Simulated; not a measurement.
# Te2I2Bi2, B3LYP: a self-consistent calculation at fixed positions

Program: an electronic-structure code (development build), plane waves with its own PAW datasets. The cell is strained, with displaced atoms. It was generated, and needn't be a real material.

## Input

Lengths are in Å, energies in eV and positions fractional. Keys for the starting density, mixing and convergence are left out.

```yaml
crystal:
  lattice:
    - [6.75417, 3.828309, 0.084952]
    - [-2.256692, 3.837494, -0.007984]
    - [4.578511, 0.023102, 7.062252]
  atoms:
    - { symbol: Te, position: [0.141047, 0.21462, 0.366751] }
    - { symbol: Te, position: [0.664349, 0.681317, 0.438621] }
    - { symbol: I, position: [0.266175, 0.335029, 0.755157] }
    - { symbol: I, position: [0.800079, 0.813663, 0.730076] }
    - { symbol: Bi, position: [0.954593, 0.993982, 0.025376] }
    - { symbol: Bi, position: [0.506631, 0.513919, 0.046069] }
kpoints:
  mp_grid: { grid: [2, 3, 2], shift: [0, 0, 0] }
magnetization:
  spin_polarized: false
scf:
  occupations: { method: cold, width: 0.0932 }
hamiltonian:
  pseudopotentials: { kind: paw }
  xc: b3lyp
basis:
  ecutwfc: 420
```

## Result

The hybrid ran on the mesh above. Its free energy and density were then corrected to a 3×4×3 mesh, by adding the change that a BLYP run showed between the two meshes.

- Free energy: -53868.3347 eV per cell, -8978.0558 eV per atom (its zero depends on the PAW datasets)
- Valence electrons: 96
- k-points at the start of the run: 8
- Spin: not polarised

Electrons near each atom are the smooth valence density's integral over a sphere (radii in Å: Te 1.40, I 1.40, Bi 1.40). The spheres may overlap, only waves up to 11 Å⁻¹ are summed, and the values aren't ionic charges.

| Atom | Electrons |
|---|---|
| Te 1 | 13.91 |
| Te 2 | 13.93 |
| I 3 | 15.03 |
| I 4 | 15.07 |
| Bi 5 | 12.55 |
| Bi 6 | 12.56 |

Long-wave Fourier components of the smooth valence density, as its integral over the cell times exp(-iG·r), in electrons:

| h k l | d, Å | Re | Im |
|---|---|---|---|
| 0 0 1 | 7.014 | 0.91 | 8.37 |
| 1 0 1 | 6.855 | -2.09 | -1.27 |
| 1 0 0 | 6.729 | 4.29 | 4.57 |
| 0 1 -1 | 4.247 | 7.22 | -2.44 |
| 0 1 0 | 4.239 | -3.85 | 1.20 |
| 1 0 2 | 4.045 | -0.08 | 16.6 |
| 1 0 -1 | 3.967 | 1.69 | -2.55 |
| 1 -1 1 | 3.888 | -1.02 | 5.34 |
| 2 0 1 | 3.881 | 3.90 | -1.73 |
| 1 1 0 | 3.835 | -13.2 | -1.17 |
| 0 0 2 | 3.507 | 0.15 | 8.21 |
| 2 0 2 | 3.428 | 50.0 | -21.5 |
| 1 -1 2 | 3.421 | -3.53 | 3.95 |
| 1 -1 0 | 3.381 | 57.9 | 13.9 |

This state isn't known to be the ground state.
